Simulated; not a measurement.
# H2Al3SrAsO4, r2SCAN: a self-consistent calculation at fixed positions

Program: an electronic-structure code (development build), plane waves with its own PAW datasets. The cell is a stack of two films. It was generated, and needn't be a real material.

## Input

Lengths are in Å, energies in eV and positions fractional. Keys for the starting density, mixing and convergence are left out.

```yaml
crystal:
  lattice:
    - [4.575667, -0.021849, -0.008078]
    - [-0.122785, 4.799595, -0.101461]
    - [-0.013679, -0.168642, 7.735651]
  atoms:
    - { symbol: H, position: [0.845733, 0.22249, 0.070307] }
    - { symbol: H, position: [0.321733, 0.012037, 0.250647] }
    - { symbol: Al, position: [0.824569, 0.549451, 0.073472] }
    - { symbol: Al, position: [0.296666, 0.663011, 0.225873] }
    - { symbol: Sr, position: [0.852133, 0.108027, 0.395915] }
    - { symbol: Al, position: [0.504014, 0.071522, 0.670284] }
    - { symbol: As, position: [0.528053, 0.606347, 0.894214] }
    - { symbol: O, position: [0.683983, 0.214109, 0.879861] }
    - { symbol: O, position: [0.156979, 0.249499, 0.673945] }
    - { symbol: O, position: [0.118918, 0.754867, 0.889265] }
    - { symbol: O, position: [0.675712, 0.737139, 0.655208] }
kpoints:
  mp_grid: { grid: [4, 4, 3], shift: [0.0, 0.5, 0.5] }
magnetization:
  spin_polarized: false
scf:
  occupations: { method: fermi_dirac, width: 0.0963 }
  lower_state_search: "off"
hamiltonian:
  pseudopotentials: { kind: paw }
  xc: r2scan
basis:
  ecutwfc: 500
```

## Result

- Free energy: -12340.3339 eV per cell, -1121.8485 eV per atom (its zero depends on the PAW datasets)
- Energy extrapolated to zero smearing: -12340.3252 eV per cell
- Valence electrons: 60
- k-points at the start of the run: 24
- Spin: not polarised

Electrons near each atom are the smooth valence density's integral over a sphere (radii in Å: H 0.66, Al 1.40, Sr 1.40, As 1.40, O 0.95). The spheres may overlap, only waves up to 11 Å⁻¹ are summed, and the values aren't ionic charges.

| Atom | Electrons |
|---|---|
| H 1 | 0.69 |
| H 2 | 0.68 |
| Al 3 | 2.94 |
| Al 4 | 2.08 |
| Sr 5 | 8.05 |
| Al 6 | 3.09 |
| As 7 | 14.33 |
| O 8 | 5.62 |
| O 9 | 5.56 |
| O 10 | 5.47 |
| O 11 | 5.62 |

Long-wave Fourier components of the smooth valence density, as its integral over the cell times exp(-iG·r), in electrons:

| h k l | d, Å | Re | Im |
|---|---|---|---|
| 0 0 1 | 7.730 | 9.10 | 18.3 |
| 0 1 0 | 4.796 | -3.34 | 3.54 |
| 1 0 0 | 4.574 | -6.36 | 8.87 |
| 0 1 -1 | 4.156 | -6.16 | 15.4 |
| 0 1 1 | 3.999 | -16.1 | 1.44 |
| 1 0 -1 | 3.944 | -8.97 | 7.42 |
| 1 0 1 | 3.928 | -9.35 | -8.69 |
| 0 0 2 | 3.865 | -0.81 | 14.9 |
| 1 -1 0 | 3.361 | 8.04 | 9.48 |
| 1 1 0 | 3.260 | 10.6 | -6.70 |
| 1 -1 1 | 3.113 | -4.10 | 2.76 |
| 0 1 -2 | 3.075 | 1.49 | 3.97 |
| 1 -1 -1 | 3.053 | -1.78 | -13.4 |
| 1 1 -1 | 3.040 | 6.68 | 0.64 |

This state isn't known to be the ground state.
